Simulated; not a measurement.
# Ru6Mo2, PBEsol: a self-consistent calculation at fixed positions

Program: an electronic-structure code (development build), plane waves with its own PAW datasets. The cell is a known structure type with other elements put in, then strained and with its atoms displaced. It was generated, and needn't be a real material.

## Input

Lengths are in Å, energies in eV and positions fractional. Keys for the starting density, mixing and convergence are left out.

```yaml
crystal:
  lattice:
    - [2.729361, 4.684719, 0.042406]
    - [-2.766942, 4.706416, -0.075136]
    - [0.094584, -0.015206, 4.334698]
  atoms:
    - { symbol: Ru, position: [0.837304, 0.82595, 0.259143], spin: 2, spin_axis: [0.02816, -0.99653, 0.07827] }
    - { symbol: Ru, position: [0.173362, 0.666104, 0.750575], spin: 2, spin_axis: [-0.76107, 0.3195, 0.56454] }
    - { symbol: Ru, position: [0.33171, 0.832982, 0.240009], spin: 2, spin_axis: [-0.67726, -0.18597, -0.71185] }
    - { symbol: Ru, position: [0.169805, 0.164994, 0.743911], spin: 2, spin_axis: [-0.74275, 0.09157, -0.66327] }
    - { symbol: Ru, position: [0.839057, 0.330996, 0.254586], spin: 2, spin_axis: [0.71928, -0.60265, -0.34562] }
    - { symbol: Ru, position: [0.669801, 0.152582, 0.759919], spin: 2, spin_axis: [0.04979, -0.82904, -0.55697] }
    - { symbol: Mo, position: [0.330304, 0.342364, 0.263119], spin: 2, spin_axis: [-0.06707, -0.00774, -0.99772] }
    - { symbol: Mo, position: [0.649224, 0.669579, 0.736335], spin: 2, spin_axis: [-0.71864, -0.52674, 0.45399] }
kpoints:
  mp_grid: { grid: [4, 4, 4], shift: [0.5, 0.5, 0.0] }
magnetization:
  noncollinear: true
  spin_orbit: false
scf:
  occupations: { method: methfessel_paxton, width: 0.1384 }
hamiltonian:
  pseudopotentials: { kind: paw }
  xc: pbesol
basis:
  ecutwfc: 420
```

## Result

- Free energy: -44694.1825 eV per cell, -5586.7728 eV per atom (its zero depends on the PAW datasets)
- Energy extrapolated to zero smearing: -44694.1809 eV per cell
- Valence electrons: 124
- k-points at the start of the run: 64
- Spin: spinor wavefunctions, with every site's spin moment under 0.01 μB

Electrons near each atom are the smooth valence density's integral over a sphere (radii in Å: Ru 1.40, Mo 1.40). The spheres may overlap, only waves up to 11 Å⁻¹ are summed, and the values aren't ionic charges.

| Atom | Electrons |
|---|---|
| Ru 1 | 15.43 |
| Ru 2 | 15.49 |
| Ru 3 | 15.49 |
| Ru 4 | 15.44 |
| Ru 5 | 15.43 |
| Ru 6 | 15.42 |
| Mo 7 | 12.94 |
| Mo 8 | 12.96 |

Long-wave Fourier components of the smooth valence density, as its integral over the cell times exp(-iG·r), in electrons:

| h k l | d, Å | Re | Im |
|---|---|---|---|
| 0 1 0 | 4.757 | 2.37 | 1.29 |
| 1 0 0 | 4.725 | 1.56 | -1.48 |
| 1 1 0 | 4.695 | 2.50 | -0.23 |
| 0 0 1 | 4.332 | -1.70 | 0.01 |
| 0 1 -1 | 3.270 | -2.19 | -1.61 |
| 1 0 1 | 3.248 | 3.26 | -2.35 |
| 1 1 -1 | 3.195 | 4.91 | -0.11 |
| 1 1 1 | 3.173 | -1.73 | 0.49 |
| 1 0 -1 | 3.141 | -4.23 | 1.46 |
| 0 1 1 | 3.140 | 4.27 | 1.73 |
| 1 -1 0 | 2.746 | -3.71 | 2.28 |
| 1 2 0 | 2.729 | -3.82 | 1.12 |
| 2 1 0 | 2.711 | -3.83 | -0.30 |
| 0 2 0 | 2.378 | -27.0 | -0.76 |

This state isn't known to be the ground state.
